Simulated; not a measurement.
# K2Sn2As2, PBE: a self-consistent calculation at fixed positions

Program: an electronic-structure code (development build), plane waves with its own PAW datasets. The cell is disordered. It was generated, and needn't be a real material.

## Input

Lengths are in Å, energies in eV and positions fractional. Keys for the starting density, mixing and convergence are left out.

```yaml
crystal:
  lattice:
    - [5.673345, -0.526897, -0.586611]
    - [-0.54635, 5.569711, 0.739667]
    - [0.510339, 0.734963, 6.391969]
  atoms:
    - { symbol: K, position: [0.936154, 0.789904, 0.429331] }
    - { symbol: K, position: [0.478063, 0.298091, 0.251147] }
    - { symbol: Sn, position: [0.597096, 0.160873, 0.785085] }
    - { symbol: Sn, position: [0.112383, 0.256642, 0.684348] }
    - { symbol: As, position: [0.837691, 0.754706, 0.93321] }
    - { symbol: As, position: [0.283168, 0.685277, 0.852107] }
kpoints:
  mp_grid: { grid: [3, 4, 3], shift: [0.0, 0.5, 0.0] }
magnetization:
  spin_polarized: false
scf:
  occupations: { method: fermi_dirac }
  lower_state_search: "off"
hamiltonian:
  pseudopotentials: { kind: paw }
  xc: pbe
basis:
  ecutwfc: 420
```

## Result

- Free energy: -24836.4182 eV per cell, -4139.4030 eV per atom (its zero depends on the PAW datasets)
- Energy extrapolated to zero smearing: -24836.3838 eV per cell
- Valence electrons: 76
- k-points at the start of the run: 18
- Spin: not polarised

Electrons near each atom are the smooth valence density's integral over a sphere (radii in Å: K 1.40, Sn 1.40, As 1.40). The spheres may overlap, only waves up to 11 Å⁻¹ are summed, and the values aren't ionic charges.

| Atom | Electrons |
|---|---|
| K 1 | 7.86 |
| K 2 | 7.86 |
| Sn 3 | 12.19 |
| Sn 4 | 12.19 |
| As 5 | 13.86 |
| As 6 | 13.85 |

Long-wave Fourier components of the smooth valence density, as the integral over the cell of the density times exp(-iG·r), in electrons:

| h k l | d, Å | Re | Im |
|---|---|---|---|
| 0 0 1 | 6.274 | 11.4 | 28.5 |
| 1 0 0 | 5.612 | 3.05 | -0.71 |
| 0 1 0 | 5.379 | 0.41 | 3.96 |
| 0 1 1 | 4.653 | -1.72 | 17.5 |
| 1 -1 0 | 4.335 | 4.20 | -5.96 |
| 1 0 1 | 4.212 | -0.23 | 7.37 |
| 1 0 -1 | 4.154 | -11.8 | 0.82 |
| 1 -1 -1 | 3.904 | 9.75 | 10.2 |
| 0 1 -1 | 3.682 | -2.88 | 11.3 |
| 1 1 0 | 3.549 | -4.18 | 22.1 |
| 1 1 1 | 3.329 | 2.40 | 5.43 |
| 1 -1 1 | 3.304 | -16.2 | -10.6 |
| 0 0 2 | 3.137 | -11.1 | 18.7 |
| 0 1 2 | 3.034 | -23.0 | 23.2 |

This state isn't known to be the ground state.
